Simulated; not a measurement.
# Ge4Pt4Se4, a composed functional: a self-consistent calculation at fixed positions

Program: an electronic-structure code (development build), plane waves with its own PAW datasets. The cell is a slab in vacuum. It was generated, and needn't be a real material.

## Input

Lengths are in Å, energies in eV and positions fractional. Keys for the starting density, mixing and convergence are left out.

```yaml
crystal:
  lattice:
    - [6.24811, 0.0, 0.0]
    - [-0.149988, 6.194755, 0.0]
    - [0.0, 0.0, 22.44992006]
  atoms:
    - { symbol: Ge, position: [0.638995, 0.400017, 0.61516622] }
    - { symbol: Ge, position: [0.121416, 0.598792, 0.54127276] }
    - { symbol: Ge, position: [0.120795, 0.13548, 0.6213795] }
    - { symbol: Ge, position: [0.630427, 0.886366, 0.55070482] }
    - { symbol: Pt, position: [0.971987, 0.025091, 0.51509304] }
    - { symbol: Pt, position: [0.507358, 0.991272, 0.3786205] }
    - { symbol: Pt, position: [0.48229, 0.479275, 0.51767779] }
    - { symbol: Pt, position: [0.984024, 0.528497, 0.38153291] }
    - { symbol: Se, position: [0.396938, 0.616409, 0.41378071] }
    - { symbol: Se, position: [0.854109, 0.38618, 0.48047867] }
    - { symbol: Se, position: [0.876298, 0.884823, 0.40901641] }
    - { symbol: Se, position: [0.389926, 0.104071, 0.47711774] }
kpoints:
  mp_grid: { grid: [3, 3, 1], shift: [0.0, 0.0, 0.0] }
magnetization:
  spin_polarized: false
scf:
  occupations: { method: methfessel_paxton, width: 0.1106 }
  lower_state_search: "off"
hamiltonian:
  pseudopotentials: { kind: paw }
  xc: { exchange: { slater: 0.66, rpbe: 0.34 }, correlation: pbe }
efield:
  axis: 3
  dipole_correction: true
basis:
  ecutwfc: 420
```

## Result

- Free energy: -87570.1203 eV per cell, -7297.5100 eV per atom (its zero depends on the PAW datasets)
- Energy extrapolated to zero smearing: -87570.1182 eV per cell
- Valence electrons: 192
- k-points at the start of the run: 5
- Spin: not polarised

Electrons near each atom are the smooth valence density's integral over a sphere (radii in Å: Ge 1.40, Pt 1.40, Se 1.40). The spheres may overlap, only waves up to 11 Å⁻¹ are summed, and the values aren't ionic charges.

| Atom | Electrons |
|---|---|
| Ge 1 | 12.52 |
| Ge 2 | 12.73 |
| Ge 3 | 12.38 |
| Ge 4 | 12.73 |
| Pt 5 | 17.00 |
| Pt 6 | 16.83 |
| Pt 7 | 17.12 |
| Pt 8 | 16.81 |
| Se 9 | 14.86 |
| Se 10 | 15.09 |
| Se 11 | 14.98 |
| Se 12 | 15.01 |

Long-wave Fourier components of the smooth valence density, as its integral over the cell times exp(-iG·r), in electrons:

| h k l | d, Å | Re | Im |
|---|---|---|---|
| 0 0 1 | 22.450 | -167 | -15.0 |
| 0 0 2 | 11.225 | 104 | 21.7 |
| 0 0 3 | 7.483 | -35.8 | -16.4 |
| 1 0 0 | 6.246 | -2.20 | 8.48 |
| 0 1 0 | 6.195 | -1.84 | -1.19 |
| 1 0 1 | 6.018 | 3.76 | -5.80 |
| 1 0 -1 | 6.018 | 0.74 | -8.67 |
| 0 1 1 | 5.972 | 19.6 | -0.81 |
| 0 1 -1 | 5.972 | -15.4 | 2.91 |
| 0 0 4 | 5.612 | -9.51 | 1.68 |
| 1 0 2 | 5.458 | -3.95 | 2.22 |
| 1 0 -2 | 5.458 | -0.52 | 5.87 |
| 0 1 2 | 5.424 | -27.1 | 1.29 |
| 0 1 -2 | 5.424 | 21.8 | -4.37 |

This state isn't known to be the ground state.
